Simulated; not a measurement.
# Si3BLa2, r2SCAN: a self-consistent calculation at fixed positions

Program: an electronic-structure code (development build), plane waves with its own PAW datasets. The cell is a crystal's, with a point defect. It was generated, and needn't be a real material.

## Input

Lengths are in Å, energies in eV and positions fractional. Keys for the starting density, mixing and convergence are left out.

```yaml
crystal:
  lattice:
    - [-0.006199, 4.146396, 0.122497]
    - [4.126965, -0.006199, -0.104167]
    - [2.227669, 1.873377, -6.852977]
  atoms:
    - { symbol: Si, position: [0.40292, 0.407336, 0.159302] }
    - { symbol: Si, position: [0.168607, 0.659621, 0.679821] }
    - { symbol: B, position: [0.323343, 0.817295, 0.347749] }
    - { symbol: Si, position: [0.565332, 0.571097, 0.849437] }
    - { symbol: La, position: [0.000484, 0.012535, 0.986394] }
    - { symbol: La, position: [0.76026, 0.261774, 0.494205] }
kpoints:
  mp_grid: { grid: [5, 5, 3], shift: [0.0, 0.0, 0.5] }
magnetization:
  spin_polarized: false
scf:
  occupations: { method: fermi_dirac, width: 0.0998 }
  lower_state_search: "off"
hamiltonian:
  pseudopotentials: { kind: paw }
  xc: r2scan
basis:
  ecutwfc: 500
```

## Result

- Free energy: -14605.4631 eV per cell, -2434.2438 eV per atom (its zero depends on the PAW datasets)
- Energy extrapolated to zero smearing: -14605.4252 eV per cell
- Valence electrons: 37
- k-points at the start of the run: 38
- Spin: not polarised

Electrons near each atom are the smooth valence density's integral over a sphere (radii in Å: Si 1.40, B 1.15, La 1.40). The spheres may overlap, only waves up to 11 Å⁻¹ are summed, and the values aren't ionic charges.

| Atom | Electrons |
|---|---|
| Si 1 | 3.57 |
| Si 2 | 3.63 |
| B 3 | 2.43 |
| Si 4 | 3.87 |
| La 5 | 8.35 |
| La 6 | 8.25 |

Long-wave Fourier components of the smooth valence density, as its integral over the cell times exp(-iG·r), in electrons:

| h k l | d, Å | Re | Im |
|---|---|---|---|
| 0 0 1 | 6.847 | 0.71 | 1.09 |
| 1 0 0 | 4.029 | 3.08 | 2.13 |
| 0 1 1 | 4.003 | 2.59 | 2.48 |
| 1 0 1 | 3.902 | 2.50 | -2.38 |
| 0 1 0 | 3.895 | 1.81 | -3.12 |
| 0 0 2 | 3.424 | 7.07 | 1.71 |
| 1 0 -1 | 3.160 | 3.77 | -4.57 |
| 0 1 2 | 3.138 | 3.58 | -3.90 |
| 0 1 -1 | 2.987 | 3.74 | 3.05 |
| 1 0 2 | 2.982 | 3.74 | 4.54 |
| 1 -1 0 | 2.923 | -0.25 | 0.47 |
| 1 1 1 | 2.921 | -0.24 | 0.64 |
| 1 -1 -1 | 2.765 | 8.84 | -0.32 |
| 1 1 0 | 2.692 | 8.24 | -0.75 |

This state isn't known to be the ground state.
